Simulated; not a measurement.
# O6Sb6Te, a composed functional: a self-consistent calculation at fixed positions

Program: an electronic-structure code (development build), plane waves with its own PAW datasets. The cell is a known structure type with other elements put in, then strained and with its atoms displaced. It was generated, and needn't be a real material.

## Input

Lengths are in Å, energies in eV and positions fractional. Keys for the starting density, mixing and convergence are left out.

```yaml
crystal:
  lattice:
    - [4.945416, 2.825315, 3.159776]
    - [-4.96829, 2.788879, 3.227212]
    - [-0.042992, -5.49805, 3.090523]
  atoms:
    - { symbol: O, position: [0.261329, 0.944603, 0.09138] }
    - { symbol: O, position: [0.135824, 0.276531, 0.972151] }
    - { symbol: O, position: [0.949016, 0.13701, 0.286098] }
    - { symbol: O, position: [0.718889, 0.046005, 0.864377] }
    - { symbol: O, position: [0.883982, 0.707135, 0.031928] }
    - { symbol: O, position: [0.033536, 0.866343, 0.722943] }
    - { symbol: Sb, position: [0.15401, 0.280116, 0.599877] }
    - { symbol: Sb, position: [0.567974, 0.140086, 0.288637] }
    - { symbol: Sb, position: [0.260628, 0.554144, 0.120975] }
    - { symbol: Sb, position: [0.868838, 0.746721, 0.448334] }
    - { symbol: Sb, position: [0.454736, 0.83833, 0.711103] }
    - { symbol: Sb, position: [0.727368, 0.425045, 0.87015] }
    - { symbol: Te, position: [0.011777, 0.999376, 0.99349] }
kpoints:
  mp_grid: { grid: [3, 3, 3], shift: [0.5, 0.5, 0.0] }
magnetization:
  spin_polarized: false
scf:
  occupations: { method: methfessel_paxton, width: 0.2625 }
  lower_state_search: "off"
hamiltonian:
  pseudopotentials: { kind: paw }
  xc: { exchange: r2scan, correlation: pbe }
basis:
  ecutwfc: 500
```

## Result

- Free energy: -49384.9982 eV per cell, -3798.8460 eV per atom (its zero depends on the PAW datasets)
- Energy extrapolated to zero smearing: -49385.0008 eV per cell
- Valence electrons: 142
- k-points at the start of the run: 14
- Spin: not polarised

Electrons near each atom are the smooth valence density's integral over a sphere (radii in Å: O 0.95, Sb 1.40, Te 1.40). The spheres may overlap, only waves up to 11 Å⁻¹ are summed, and the values aren't ionic charges.

| Atom | Electrons |
|---|---|
| O 1 | 5.88 |
| O 2 | 5.90 |
| O 3 | 5.65 |
| O 4 | 5.73 |
| O 5 | 5.75 |
| O 6 | 5.92 |
| Sb 7 | 12.84 |
| Sb 8 | 12.76 |
| Sb 9 | 13.00 |
| Sb 10 | 13.06 |
| Sb 11 | 12.88 |
| Sb 12 | 12.92 |
| Te 13 | 15.39 |

Long-wave Fourier components of the smooth valence density, as its integral over the cell times exp(-iG·r), in electrons:

| h k l | d, Å | Re | Im |
|---|---|---|---|
| 0 1 0 | 6.398 | 17.9 | -0.12 |
| 1 0 0 | 6.346 | 20.0 | -0.49 |
| 0 0 1 | 6.169 | 20.0 | 5.57 |
| 1 -1 0 | 4.956 | 8.57 | 1.61 |
| 1 0 -1 | 4.849 | 10.1 | -3.86 |
| 0 1 -1 | 4.817 | 5.05 | -1.46 |
| 1 1 0 | 4.159 | -0.06 | 3.83 |
| 0 1 1 | 4.141 | -4.90 | -2.51 |
| 1 0 1 | 4.094 | 4.21 | -3.52 |
| 1 -1 -1 | 3.892 | 1.21 | -5.45 |
| 1 1 -1 | 3.838 | -0.15 | -1.70 |
| 1 -1 1 | 3.836 | -3.42 | 1.49 |
| 0 2 0 | 3.199 | -3.46 | 3.58 |
| 2 0 0 | 3.173 | 0.31 | -4.41 |

This state isn't known to be the ground state.
